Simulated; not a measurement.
# RePdO6Sr2, B3LYP5: a self-consistent calculation at fixed positions

Program: an electronic-structure code (development build), plane waves with its own PAW datasets. The cell is a known structure type with other elements put in, then strained and with its atoms displaced. It was generated, and needn't be a real material.

## Input

Lengths are in Å, energies in eV and positions fractional. Keys for the starting density, mixing and convergence are left out.

```yaml
crystal:
  lattice:
    - [-0.046859, 5.514928, -0.009224]
    - [5.867323, -0.046859, -0.012583]
    - [2.919215, 2.74062, -4.052058]
  atoms:
    - { symbol: Re, position: [0.530557, 0.533311, 0.946681] }
    - { symbol: Pd, position: [0.002923, 0.956414, 0.043208] }
    - { symbol: O, position: [0.262213, 0.274512, 0.047059] }
    - { symbol: O, position: [0.313854, 0.782383, 0.994002] }
    - { symbol: O, position: [0.79054, 0.758148, 0.952445] }
    - { symbol: O, position: [0.73295, 0.248251, 0.951686] }
    - { symbol: O, position: [0.256162, 0.254361, 0.475508] }
    - { symbol: O, position: [0.764967, 0.775095, 0.493504] }
    - { symbol: Sr, position: [0.791301, 0.276323, 0.458028] }
    - { symbol: Sr, position: [0.262139, 0.748717, 0.522147] }
kpoints:
  mp_grid: { grid: [2, 2, 3], shift: [0, 0, 0] }
magnetization:
  spin_polarized: false
scf:
  occupations: { method: fermi_dirac }
hamiltonian:
  pseudopotentials: { kind: paw }
  xc: b3lyp5
basis:
  ecutwfc: 420
```

## Result

The hybrid ran on the mesh above. Its free energy and density were then corrected to a 4×4×5 mesh, by adding the change that a BLYP run showed between the two meshes.

- Free energy: -28368.6617 eV per cell, -2836.8662 eV per atom (its zero depends on the PAW datasets)
- Valence electrons: 89
- k-points at the start of the run: 8
- Spin: not polarised

Electrons near each atom are the smooth valence density's integral over a sphere (radii in Å: Re 1.40, Pd 1.40, O 0.95, Sr 1.40). The spheres may overlap, only waves up to 11 Å⁻¹ are summed, and the values aren't ionic charges.

| Atom | Electrons |
|---|---|
| Re 1 | 14.78 |
| Pd 2 | 17.76 |
| O 3 | 5.86 |
| O 4 | 5.77 |
| O 5 | 5.77 |
| O 6 | 5.68 |
| O 7 | 5.65 |
| O 8 | 5.91 |
| Sr 9 | 8.01 |
| Sr 10 | 7.99 |

Long-wave Fourier components of the smooth valence density, as its integral over the cell times exp(-iG·r), in electrons:

| h k l | d, Å | Re | Im |
|---|---|---|---|
| 0 1 1 | 4.758 | -0.29 | -0.61 |
| 0 1 0 | 4.738 | 3.44 | 6.12 |
| 1 0 1 | 4.562 | -2.59 | -5.41 |
| 1 0 0 | 4.548 | 3.63 | 1.80 |
| 1 -1 0 | 4.051 | 21.6 | -2.57 |
| 0 0 1 | 4.041 | 20.7 | -0.35 |
| 1 1 1 | 3.985 | 21.6 | 2.69 |
| 0 2 1 | 2.933 | 19.9 | 2.61 |
| 1 -1 -1 | 2.862 | 17.5 | -1.87 |
| 1 -1 1 | 2.860 | 16.6 | -6.25 |
| 1 1 2 | 2.845 | 17.6 | 0.13 |
| 1 1 0 | 2.830 | 16.7 | -0.53 |
| 2 0 1 | 2.757 | 19.2 | -2.59 |
| 1 -2 -1 | 2.483 | -1.85 | -2.27 |

This state isn't known to be the ground state.
